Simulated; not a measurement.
# BaF8I2, PBE: a self-consistent calculation at fixed positions

Program: an electronic-structure code (development build), plane waves with its own PAW datasets. The cell is a known structure type with other elements put in, at an estimated volume. It was generated, and needn't be a real material.

## Input

Lengths are in Å, energies in eV and positions fractional. Keys for the starting density, mixing and convergence are left out.

```yaml
crystal:
  lattice:
    - [0.0, 5.866511, 0.0]
    - [7.320999, -2.933256, 0.0]
    - [2.07457, 0.0, -5.17264]
  atoms:
    - { symbol: Ba, position: [0.0, 0.0, 0.0] }
    - { symbol: F, position: [0.601, 0.202, 0.0727] }
    - { symbol: F, position: [0.399, 0.798, 0.9273] }
    - { symbol: F, position: [0.7704, 0.5408, 0.1493] }
    - { symbol: F, position: [0.2296, 0.4592, 0.8507] }
    - { symbol: F, position: [0.3872, 0.2308, 0.4677] }
    - { symbol: F, position: [0.1564, 0.7692, 0.5323] }
    - { symbol: F, position: [0.6128, 0.7692, 0.5323] }
    - { symbol: F, position: [0.8436, 0.2308, 0.4677] }
    - { symbol: I, position: [0.6531, 0.3062, 0.2916] }
    - { symbol: I, position: [0.3469, 0.6938, 0.7084] }
kpoints:
  mp_grid: { grid: [4, 3, 4], shift: [0.0, 0.0, 0.0] }
magnetization:
  spin_polarized: false
scf:
  occupations: { method: methfessel_paxton, width: 0.0632 }
  lower_state_search: "off"
hamiltonian:
  pseudopotentials: { kind: paw }
  xc: pbe
basis:
  ecutwfc: 420
```

## Result

- Free energy: -27407.6291 eV per cell, -2491.6026 eV per atom (its zero depends on the PAW datasets)
- Energy extrapolated to zero smearing: -27407.6295 eV per cell
- Valence electrons: 100
- k-points at the start of the run: 26
- Spin: not polarised

Electrons near each atom are the smooth valence density's integral over a sphere (radii in Å: Ba 1.40, F 0.96, I 1.40). The spheres may overlap, only waves up to 11 Å⁻¹ are summed, and the values aren't ionic charges.

| Atom | Electrons |
|---|---|
| Ba 1 | 7.32 |
| F 2 | 6.94 |
| F 3 | 6.94 |
| F 4 | 7.02 |
| F 5 | 7.02 |
| F 6 | 6.98 |
| F 7 | 6.98 |
| F 8 | 6.98 |
| F 9 | 6.98 |
| I 10 | 19.35 |
| I 11 | 19.35 |

Long-wave Fourier components of the smooth valence density, as its integral over the cell times exp(-iG·r), in electrons:

| h k l | d, Å | Re | Im |
|---|---|---|---|
| 0 1 0 | 6.795 | -8.30 | 0.00 |
| 1 0 0 | 5.386 | -20.5 | 0.00 |
| 1 -1 0 | 5.386 | -20.5 | 0.00 |
| 0 0 1 | 5.173 | -6.64 | 0.00 |
| 0 1 1 | 5.140 | -30.6 | 0.00 |
| 1 -1 -1 | 4.040 | 35.6 | 0.00 |
| 1 0 1 | 4.040 | 35.7 | 0.00 |
| 1 1 0 | 3.585 | 27.6 | 0.00 |
| 1 -2 0 | 3.585 | 27.6 | 0.00 |
| 0 1 -1 | 3.531 | 27.5 | 0.00 |
| 0 2 1 | 3.500 | 33.3 | 0.00 |
| 1 0 -1 | 3.483 | -27.7 | 0.00 |
| 1 -1 1 | 3.483 | -27.7 | 0.00 |
| 1 1 1 | 3.463 | -0.13 | 0.00 |

This state isn't known to be the ground state.
